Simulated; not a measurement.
# B4Fe4Ho2, PBE +U: a self-consistent calculation at fixed positions

Program: an electronic-structure code (development build), plane waves with its own PAW datasets. The cell is strained, with displaced atoms. It was generated, and needn't be a real material.

## Input

Lengths are in Å, energies in eV and positions fractional. Keys for the starting density, mixing and convergence are left out.

```yaml
crystal:
  lattice:
    - [-1.709551, 1.705585, 4.570963]
    - [3.419181, -0.001263, 0.000502]
    - [-0.002526, 6.828065, -0.003088]
  atoms:
    - { symbol: B, position: [0.744528, 0.427645, 0.299611], spin: 0.0 }
    - { symbol: B, position: [0.776891, 0.37982, 0.814261], spin: 0.0 }
    - { symbol: B, position: [0.196377, 0.610825, 0.204487], spin: 0.0 }
    - { symbol: B, position: [0.23442, 0.653659, 0.718341], spin: 0.0 }
    - { symbol: Fe, position: [0.484445, 0.254567, 0.603185], spin: 4.0 }
    - { symbol: Fe, position: [0.505478, 0.212009, 0.114468], spin: -4.0 }
    - { symbol: Fe, position: [0.566104, 0.727786, 0.874947], spin: 4.0 }
    - { symbol: Fe, position: [0.484395, 0.758229, 0.38889], spin: -4.0 }
    - { symbol: Ho, position: [0.019784, 0.975599, 0.011211], spin: 4.0 }
    - { symbol: Ho, position: [0.959686, 0.937913, 0.494857], spin: -4.0 }
kpoints:
  mp_grid: { grid: [4, 6, 3], shift: [0.0, 0.5, 0.5] }
magnetization:
  spin_polarized: true
scf:
  occupations: { method: fermi_dirac, width: 0.0986 }
hamiltonian:
  pseudopotentials: { kind: paw }
  xc: pbe
  hubbard:
    projectors: all-electron-ortho-atomic
    sites:
      - { species: Fe, l: d, u_eff: 2.71 }
      - { species: Ho, l: f, u_eff: 7.06 }
basis:
  ecutwfc: 420
```

## Result

- Free energy: -41174.1083 eV per cell, -4117.4108 eV per atom (its zero depends on the PAW datasets)
- Energy extrapolated to zero smearing: -41174.0407 eV per cell
- Valence electrons: 118
- k-points at the start of the run: 36
- Spin: collinear
- Total spin moment of the cell: about 1.6 μB

Electrons near each atom are the smooth valence density's integral over a sphere (radii in Å: B 1.15, Fe 1.40, Ho 1.40). The spheres may overlap, only waves up to 11 Å⁻¹ are summed, and the values aren't ionic charges. The spin moments are the program's own, from other spheres that don't overlap.

| Atom | Electrons | Spin moment, μB |
|---|---|---|
| B 1 | 3.27 | 0.12 |
| B 2 | 3.25 | 0.11 |
| B 3 | 2.99 | 0.14 |
| B 4 | 2.99 | 0.12 |
| Fe 5 | 16.61 | -1.80 |
| Fe 6 | 16.60 | -1.79 |
| Fe 7 | 16.63 | -1.69 |
| Fe 8 | 16.64 | -1.77 |
| Ho 9 | 19.29 | 4.03 |
| Ho 10 | 19.25 | 4.03 |

Long-wave Fourier components of the smooth valence density, as its integral over the cell times exp(-iG·r), in electrons:

| h k l | d, Å | Re | Im |
|---|---|---|---|
| 0 0 1 | 6.399 | -1.12 | -1.82 |
| 1 0 0 | 4.572 | -19.1 | 5.59 |
| 1 0 1 | 4.545 | -0.53 | -1.03 |
| 1 0 -1 | 3.225 | 5.49 | 1.16 |
| 0 1 0 | 3.203 | 23.8 | 8.32 |
| 1 -1 0 | 3.202 | 25.8 | -8.08 |
| 0 0 2 | 3.199 | 29.8 | -0.07 |
| 1 0 2 | 3.197 | 11.6 | 1.05 |
| 1 -1 1 | 3.016 | 0.55 | 3.68 |
| 0 1 1 | 3.014 | 0.67 | -7.54 |
| 0 1 -1 | 2.734 | 2.01 | 1.11 |
| 1 -1 -1 | 2.732 | 1.97 | -8.75 |
| 2 0 1 | 2.439 | 1.95 | -20.4 |
| 1 -1 2 | 2.417 | -12.2 | -2.06 |

This state isn't known to be the ground state. An open f shell has many self-consistent states, and a run often ends in a higher one.
